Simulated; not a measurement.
# BOCH4F, PBEsol: a self-consistent calculation at fixed positions

Program: an electronic-structure code (development build), plane waves with its own PAW datasets. The system is an isolated atom, molecule or cluster in a periodic box.

## Input

Lengths are in Å, energies in eV and positions fractional. Keys for the starting density, mixing and convergence are left out.

```yaml
crystal:
  lattice:
    - [14.83923, 0.0, 0.0]
    - [0.0, 15.354526, 0.0]
    - [0.0, 0.0, 15.022066]
  atoms:
    - { symbol: B, position: [0.479556349, 0.466608826, 0.492215207] }
    - { symbol: O, position: [0.533227832, 0.390564465, 0.461087937] }
    - { symbol: C, position: [0.529760116, 0.556964917, 0.515229113] }
    - { symbol: H, position: [0.404126897, 0.460526877, 0.507088456] }
    - { symbol: H, position: [0.554779917, 0.408296656, 0.399208209] }
    - { symbol: H, position: [0.595873103, 0.557065542, 0.4880337] }
    - { symbol: H, position: [0.492889092, 0.609435535, 0.485039279] }
    - { symbol: F, position: [0.533086589, 0.568738325, 0.600791791] }
kpoints:
  mp_grid: { grid: [1, 1, 1], shift: [0.0, 0.0, 0.0] }
magnetization:
  spin_polarized: false
scf:
  occupations: { method: fermi_dirac }
  lower_state_search: "off"
hamiltonian:
  pseudopotentials: { kind: paw }
  xc: pbesol
basis:
  ecutwfc: 420
```

## Result

- Free energy: -1821.8974 eV per cell, -227.7372 eV per atom (its zero depends on the PAW datasets)
- Energy extrapolated to zero smearing: -1821.8974 eV per cell
- Valence electrons: 24
- k-points at the start of the run: 1
- Spin: not polarised

Electrons near each atom are the smooth valence density's integral over a sphere (radii in Å: B 1.15, O 0.95, C 1.06, H 0.66, F 0.96). The spheres may overlap, only waves up to 11 Å⁻¹ are summed, and the values aren't ionic charges.

| Atom | Electrons |
|---|---|
| B 1 | 3.59 |
| O 2 | 5.82 |
| C 3 | 5.18 |
| H 4 | 0.83 |
| H 5 | 0.91 |
| H 6 | 0.92 |
| H 7 | 0.90 |
| F 8 | 6.91 |

Long-wave Fourier components of the smooth valence density, as its integral over the cell times exp(-iG·r), in electrons:

| h k l | d, Å | Re | Im |
|---|---|---|---|
| 0 1 0 | 15.354 | -20.8 | 0.05 |
| 0 0 1 | 15.022 | -21.9 | 2.36 |
| 1 0 0 | 14.839 | -22.8 | 3.29 |
| 0 1 1 | 10.738 | 15.9 | -2.04 |
| 0 1 -1 | 10.738 | 21.9 | 2.72 |
| 1 1 0 | 10.670 | 19.4 | -2.81 |
| 1 -1 0 | 10.670 | 20.0 | -2.67 |
| 1 0 1 | 10.557 | 20.3 | -5.19 |
| 1 0 -1 | 10.557 | 21.2 | -0.58 |
| 1 1 1 | 8.699 | -14.4 | 3.77 |
| 1 1 -1 | 8.699 | -21.0 | 0.39 |
| 1 -1 1 | 8.699 | -20.5 | 5.64 |
| 1 -1 -1 | 8.699 | -15.7 | -0.26 |
| 0 2 0 | 7.677 | 12.6 | -1.09 |

This state isn't known to be the ground state.
